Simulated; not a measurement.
# S8Tl4AuP2, PBE: a self-consistent calculation at fixed positions

Program: an electronic-structure code (development build), plane waves with its own PAW datasets. The cell is a crystal's, with a point defect. It was generated, and needn't be a real material.

## Input

Lengths are in Å, energies in eV and positions fractional. Keys for the starting density, mixing and convergence are left out.

```yaml
crystal:
  lattice:
    - [6.478683, -0.000829, -0.001983]
    - [-0.000856, 6.781525, 0.074334]
    - [-0.620352, 0.102316, 9.110335]
  atoms:
    - { symbol: S, position: [0.877566, 0.480022, 0.22635] }
    - { symbol: S, position: [0.127233, 0.997067, 0.77251] }
    - { symbol: S, position: [0.102068, 0.506899, 0.759903] }
    - { symbol: S, position: [0.889664, 0.006691, 0.228719] }
    - { symbol: Tl, position: [0.43397, 0.254256, 0.150401] }
    - { symbol: Tl, position: [0.567486, 0.753174, 0.846823] }
    - { symbol: S, position: [0.294663, 0.245532, 0.507371] }
    - { symbol: S, position: [0.685357, 0.748654, 0.479337] }
    - { symbol: Au, position: [0.982549, 0.990663, 0.004742] }
    - { symbol: P, position: [0.279443, 0.257199, 0.72885] }
    - { symbol: P, position: [0.715263, 0.74108, 0.26403] }
    - { symbol: Tl, position: [0.790108, 0.257405, 0.539761] }
    - { symbol: Tl, position: [0.222012, 0.738134, 0.454417] }
    - { symbol: S, position: [0.552415, 0.251263, 0.848564] }
    - { symbol: S, position: [0.448093, 0.751925, 0.149197] }
kpoints:
  mp_grid: { grid: [3, 3, 2], shift: [0.5, 0.5, 0.0] }
magnetization:
  spin_polarized: false
scf:
  occupations: { method: fermi_dirac }
  lower_state_search: "off"
hamiltonian:
  pseudopotentials: { kind: paw }
  xc: pbe
basis:
  ecutwfc: 420
```

## Result

- Free energy: -67658.0800 eV per cell, -4510.5387 eV per atom (its zero depends on the PAW datasets)
- Energy extrapolated to zero smearing: -67657.9567 eV per cell
- Valence electrons: 129
- k-points at the start of the run: 10
- Spin: not polarised

Electrons near each atom are the smooth valence density's integral over a sphere (radii in Å: S 1.32, Tl 1.40, Au 1.40, P 1.39). The spheres may overlap, only waves up to 11 Å⁻¹ are summed, and the values aren't ionic charges.

| Atom | Electrons |
|---|---|
| S 1 | 5.28 |
| S 2 | 5.47 |
| S 3 | 5.30 |
| S 4 | 5.55 |
| Tl 5 | 11.13 |
| Tl 6 | 11.13 |
| S 7 | 5.39 |
| S 8 | 5.45 |
| Au 9 | 17.97 |
| P 10 | 5.60 |
| P 11 | 5.62 |
| Tl 12 | 11.13 |
| Tl 13 | 11.13 |
| S 14 | 5.43 |
| S 15 | 5.50 |

Long-wave Fourier components of the smooth valence density, as its integral over the cell times exp(-iG·r), in electrons:

| h k l | d, Å | Re | Im |
|---|---|---|---|
| 0 0 1 | 9.108 | 5.84 | -1.22 |
| 0 1 0 | 6.780 | 15.3 | 0.44 |
| 1 0 0 | 6.464 | 1.94 | 1.65 |
| 0 1 1 | 5.497 | 20.7 | 1.00 |
| 1 0 -1 | 5.450 | -4.67 | 2.49 |
| 0 1 -1 | 5.382 | 14.5 | 1.15 |
| 1 0 1 | 5.109 | 5.62 | 2.33 |
| 1 1 0 | 4.681 | 14.9 | 0.46 |
| 1 -1 0 | 4.676 | 14.5 | 1.89 |
| 0 0 2 | 4.554 | 8.81 | -0.67 |
| 1 -1 -1 | 4.273 | 33.3 | 0.18 |
| 1 1 -1 | 4.223 | -3.75 | 5.02 |
| 1 1 1 | 4.107 | 9.65 | 1.48 |
| 1 -1 1 | 4.054 | 20.1 | -1.62 |

This state isn't known to be the ground state.
